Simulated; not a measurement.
# ZnPd6Sn, r2SCAN with spin-orbit coupling: a self-consistent calculation at fixed positions

Program: an electronic-structure code (development build), plane waves with its own PAW datasets. The cell is a known structure type with other elements put in, at an estimated volume. It was generated, and needn't be a real material.

## Input

Lengths are in Å, energies in eV and positions fractional. Keys for the starting density, mixing and convergence are left out.

```yaml
crystal:
  lattice:
    - [5.557818, 0.0, 0.0]
    - [-2.778909, 4.813213, 0.0]
    - [-2.778909, 1.604404, 4.901802]
  atoms:
    - { symbol: Zn, position: [0.5, 0.5, 0.5] }
    - { symbol: Pd, position: [0.421, 0.981, 0.249] }
    - { symbol: Pd, position: [0.019, 0.191, 0.249] }
    - { symbol: Pd, position: [0.809, 0.579, 0.249] }
    - { symbol: Pd, position: [0.579, 0.019, 0.751] }
    - { symbol: Pd, position: [0.981, 0.809, 0.751] }
    - { symbol: Pd, position: [0.191, 0.421, 0.751] }
    - { symbol: Sn, position: [0.0, 0.0, 0.0] }
kpoints:
  mp_grid: { grid: [4, 4, 4], shift: [0.0, 0.0, 0.0] }
magnetization:
  noncollinear: true
  spin_orbit: true
scf:
  occupations: { method: fermi_dirac, width: 0.0203 }
hamiltonian:
  pseudopotentials: { kind: paw_fr }
  xc: r2scan
basis:
  ecutwfc: 500
```

## Result

- Free energy: -51213.6615 eV per cell, -6401.7077 eV per atom (its zero depends on the PAW datasets)
- Energy extrapolated to zero smearing: -51213.6575 eV per cell
- Valence electrons: 134
- k-points at the start of the run: 14
- Spin: spinor wavefunctions, with every site's spin moment under 0.01 μB

Electrons near each atom are the smooth valence density's integral over a sphere (radii in Å: Zn 1.40, Pd 1.40, Sn 1.40). The spheres may overlap, only waves up to 11 Å⁻¹ are summed, and the values aren't ionic charges.

| Atom | Electrons |
|---|---|
| Zn 1 | 11.47 |
| Pd 2 | 17.67 |
| Pd 3 | 17.67 |
| Pd 4 | 17.67 |
| Pd 5 | 17.67 |
| Pd 6 | 17.67 |
| Pd 7 | 17.67 |
| Sn 8 | 15.13 |

Long-wave Fourier components of the smooth valence density, as its integral over the cell times exp(-iG·r), in electrons:

| h k l | d, Å | Re | Im |
|---|---|---|---|
| 0 0 1 | 4.902 | 1.47 | 0.00 |
| 1 0 0 | 4.574 | 14.8 | 0.00 |
| 0 1 0 | 4.574 | 14.8 | 0.00 |
| 1 -1 -1 | 4.574 | 14.8 | 0.00 |
| 1 0 -1 | 4.027 | 10.5 | 0.00 |
| 1 -1 0 | 4.027 | 10.5 | 0.00 |
| 0 1 1 | 4.027 | 10.5 | 0.00 |
| 0 1 -1 | 2.922 | 23.9 | 0.00 |
| 1 0 1 | 2.922 | 23.9 | 0.00 |
| 1 -1 -2 | 2.922 | 23.9 | 0.00 |
| 1 1 0 | 2.779 | -13.5 | 0.00 |
| 2 -1 -1 | 2.779 | -13.5 | 0.00 |
| 1 -2 -1 | 2.779 | -13.5 | 0.00 |
| 0 1 2 | 2.510 | -10.3 | 0.00 |

This state isn't known to be the ground state.
